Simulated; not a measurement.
# EuPbS2, PBE: a self-consistent calculation at fixed positions

Program: an electronic-structure code (development build), plane waves with its own PAW datasets. The cell is a known structure type with other elements put in, at an estimated volume. It was generated, and needn't be a real material.

## Input

Lengths are in Å, energies in eV and positions fractional. Keys for the starting density, mixing and convergence are left out.

```yaml
crystal:
  lattice:
    - [4.041671, 0.0, 0.0]
    - [-2.020835, 3.500191, 0.0]
    - [-2.020835, 1.16673, 7.173574]
  atoms:
    - { symbol: Eu, position: [0.5, 0.5, 0.5] }
    - { symbol: Pb, position: [0.0, 0.0, 0.0] }
    - { symbol: S, position: [0.23536, 0.76464, 0.70608] }
    - { symbol: S, position: [0.76464, 0.23536, 0.29392] }
kpoints:
  mp_grid: { grid: [5, 5, 3], shift: [0.0, 0.0, 0.5] }
magnetization:
  spin_polarized: false
scf:
  occupations: { method: fermi_dirac }
  lower_state_search: "off"
hamiltonian:
  pseudopotentials: { kind: paw }
  xc: pbe
basis:
  ecutwfc: 420
```

## Result

- Free energy: -22475.5813 eV per cell, -5618.8953 eV per atom (its zero depends on the PAW datasets)
- Energy extrapolated to zero smearing: -22475.1719 eV per cell
- Valence electrons: 43
- k-points at the start of the run: 24
- Spin: not polarised

Electrons near each atom are the smooth valence density's integral over a sphere (radii in Å: Eu 1.40, Pb 1.40, S 1.32). The spheres may overlap, only waves up to 11 Å⁻¹ are summed, and the values aren't ionic charges.

| Atom | Electrons |
|---|---|
| Eu 1 | 14.84 |
| Pb 2 | 11.80 |
| S 3 | 5.35 |
| S 4 | 5.35 |

Long-wave Fourier components of the smooth valence density, as its integral over the cell times exp(-iG·r), in electrons:

| h k l | d, Å | Re | Im |
|---|---|---|---|
| 0 0 1 | 7.174 | -5.69 | 0.00 |
| 0 0 2 | 3.587 | 14.0 | 0.00 |
| 0 1 0 | 3.455 | -1.73 | 0.00 |
| 1 -1 -1 | 3.455 | -1.73 | 0.00 |
| 1 0 0 | 3.455 | -1.73 | 0.00 |
| 0 1 1 | 3.329 | 12.5 | 0.00 |
| 1 0 -1 | 3.329 | 12.5 | 0.00 |
| 1 -1 0 | 3.329 | 12.5 | 0.00 |
| 0 1 -1 | 2.934 | 21.5 | 0.00 |
| 1 -1 -2 | 2.934 | 21.5 | 0.00 |
| 1 0 1 | 2.934 | 21.5 | 0.00 |
| 0 1 2 | 2.716 | -0.13 | 0.00 |
| 1 -1 1 | 2.716 | -0.13 | 0.00 |
| 1 0 -2 | 2.716 | -0.13 | 0.00 |

This state isn't known to be the ground state.
